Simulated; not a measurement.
# V4Cs2, a composed functional: a self-consistent calculation at fixed positions

Program: an electronic-structure code (development build), plane waves with its own PAW datasets. The cell is a known structure type with other elements put in, at an estimated volume. It was generated, and needn't be a real material.

## Input

Lengths are in Å, energies in eV and positions fractional. Keys for the starting density, mixing and convergence are left out.

```yaml
crystal:
  lattice:
    - [0.0, 4.336757, 4.336757]
    - [4.336757, 0.0, 4.336757]
    - [4.336757, 4.336757, 0.0]
  atoms:
    - { symbol: V, position: [0.625, 0.625, 0.625] }
    - { symbol: V, position: [0.125, 0.625, 0.625] }
    - { symbol: V, position: [0.625, 0.625, 0.125] }
    - { symbol: V, position: [0.625, 0.125, 0.625] }
    - { symbol: Cs, position: [0.0, 0.0, 0.0] }
    - { symbol: Cs, position: [0.25, 0.25, 0.25] }
kpoints:
  mp_grid: { grid: [4, 4, 4], shift: [0.0, 0.0, 0.0] }
magnetization:
  spin_polarized: false
scf:
  occupations: { method: fermi_dirac, width: 0.0851 }
  lower_state_search: "off"
hamiltonian:
  pseudopotentials: { kind: paw }
  xc: { exchange: r2scan, correlation: pbe }
basis:
  ecutwfc: 500
```

## Result

- Free energy: -23024.5994 eV per cell, -3837.4332 eV per atom (its zero depends on the PAW datasets)
- Energy extrapolated to zero smearing: -23024.4022 eV per cell
- Valence electrons: 70
- k-points at the start of the run: 8
- Spin: not polarised

Electrons near each atom are the smooth valence density's integral over a sphere (radii in Å: V 1.40, Cs 1.40). The spheres may overlap, only waves up to 11 Å⁻¹ are summed, and the values aren't ionic charges.

| Atom | Electrons |
|---|---|
| V 1 | 11.70 |
| V 2 | 11.70 |
| V 3 | 11.70 |
| V 4 | 11.70 |
| Cs 5 | 6.73 |
| Cs 6 | 6.73 |

Long-wave Fourier components of the smooth valence density, as its integral over the cell times exp(-iG·r), in electrons:

| h k l | d, Å | Re | Im |
|---|---|---|---|
| 0 0 1 | 5.008 | -9.59 | 9.59 |
| 0 1 0 | 5.008 | -9.59 | 9.59 |
| 1 0 0 | 5.008 | -9.59 | 9.59 |
| 1 1 1 | 5.008 | -9.59 | -9.59 |
| 0 1 -1 | 3.067 | 6.40 | 0.00 |
| 1 0 -1 | 3.067 | 6.40 | 0.00 |
| 1 1 2 | 3.067 | 6.40 | 0.00 |
| 1 2 1 | 3.067 | 6.40 | 0.00 |
| 1 -1 0 | 3.067 | 6.40 | 0.00 |
| 2 1 1 | 3.067 | 6.40 | 0.00 |
| 0 1 2 | 2.615 | 12.5 | 12.5 |
| 0 2 1 | 2.615 | 12.5 | 12.5 |
| 1 0 2 | 2.615 | 12.5 | 12.5 |
| 1 1 -1 | 2.615 | 12.5 | -12.5 |

This state isn't known to be the ground state.
